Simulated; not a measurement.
# Fe4P4, PBE: a self-consistent calculation at fixed positions

Program: an electronic-structure code (development build), plane waves with its own PAW datasets. The cell is strained, with displaced atoms. It was generated, and needn't be a real material.

## Input

Lengths are in Å, energies in eV and positions fractional. Keys for the starting density, mixing and convergence are left out.

```yaml
crystal:
  lattice:
    - [5.09862, 0.08387, 0.096408]
    - [0.053473, 3.238922, 0.038412]
    - [0.107677, 0.06729, 5.763571]
  atoms:
    - { symbol: Fe, position: [0.979164, 0.284748, 0.195432] }
    - { symbol: Fe, position: [0.518133, 0.757267, 0.681372] }
    - { symbol: Fe, position: [0.531008, 0.250986, 0.293778] }
    - { symbol: Fe, position: [0.97808, 0.768975, 0.784775] }
    - { symbol: P, position: [0.180561, 0.254074, 0.572379] }
    - { symbol: P, position: [0.31973, 0.725154, 0.055058] }
    - { symbol: P, position: [0.707039, 0.280427, 0.934623] }
    - { symbol: P, position: [0.81221, 0.752875, 0.455869] }
kpoints:
  mp_grid: { grid: [4, 6, 3], shift: [0.0, 0.0, 0.5] }
magnetization:
  spin_polarized: false
scf:
  occupations: { method: fermi_dirac }
  lower_state_search: "off"
hamiltonian:
  pseudopotentials: { kind: paw }
  xc: pbe
basis:
  ecutwfc: 420
```

## Result

- Free energy: -20947.6796 eV per cell, -2618.4600 eV per atom (its zero depends on the PAW datasets)
- Energy extrapolated to zero smearing: -20947.5455 eV per cell
- Valence electrons: 84
- k-points at the start of the run: 38
- Spin: not polarised

Electrons near each atom are the smooth valence density's integral over a sphere (radii in Å: Fe 1.40, P 1.39). The spheres may overlap, only waves up to 11 Å⁻¹ are summed, and the values aren't ionic charges.

| Atom | Electrons |
|---|---|
| Fe 1 | 16.43 |
| Fe 2 | 16.62 |
| Fe 3 | 16.38 |
| Fe 4 | 16.76 |
| P 5 | 4.98 |
| P 6 | 4.83 |
| P 7 | 5.35 |
| P 8 | 5.73 |

Long-wave Fourier components of the smooth valence density, as its integral over the cell times exp(-iG·r), in electrons:

| h k l | d, Å | Re | Im |
|---|---|---|---|
| 0 0 1 | 5.759 | -2.00 | 0.57 |
| 1 0 0 | 5.094 | 0.51 | 8.44 |
| 1 0 1 | 3.888 | 13.1 | 0.85 |
| 1 0 -1 | 3.747 | 11.4 | -1.73 |
| 0 1 0 | 3.237 | -1.44 | 0.25 |
| 0 0 2 | 2.880 | -31.1 | -5.34 |
| 0 1 1 | 2.849 | -40.9 | 1.03 |
| 0 1 -1 | 2.795 | 38.0 | -7.01 |
| 1 1 0 | 2.773 | -0.57 | -0.34 |
| 1 -1 0 | 2.693 | -2.06 | 0.14 |
| 1 0 2 | 2.548 | -4.39 | -4.29 |
| 2 0 0 | 2.547 | 36.2 | -0.55 |
| 1 1 1 | 2.538 | 3.15 | -2.88 |
| 1 0 -2 | 2.468 | 0.45 | -4.76 |

This state isn't known to be the ground state.
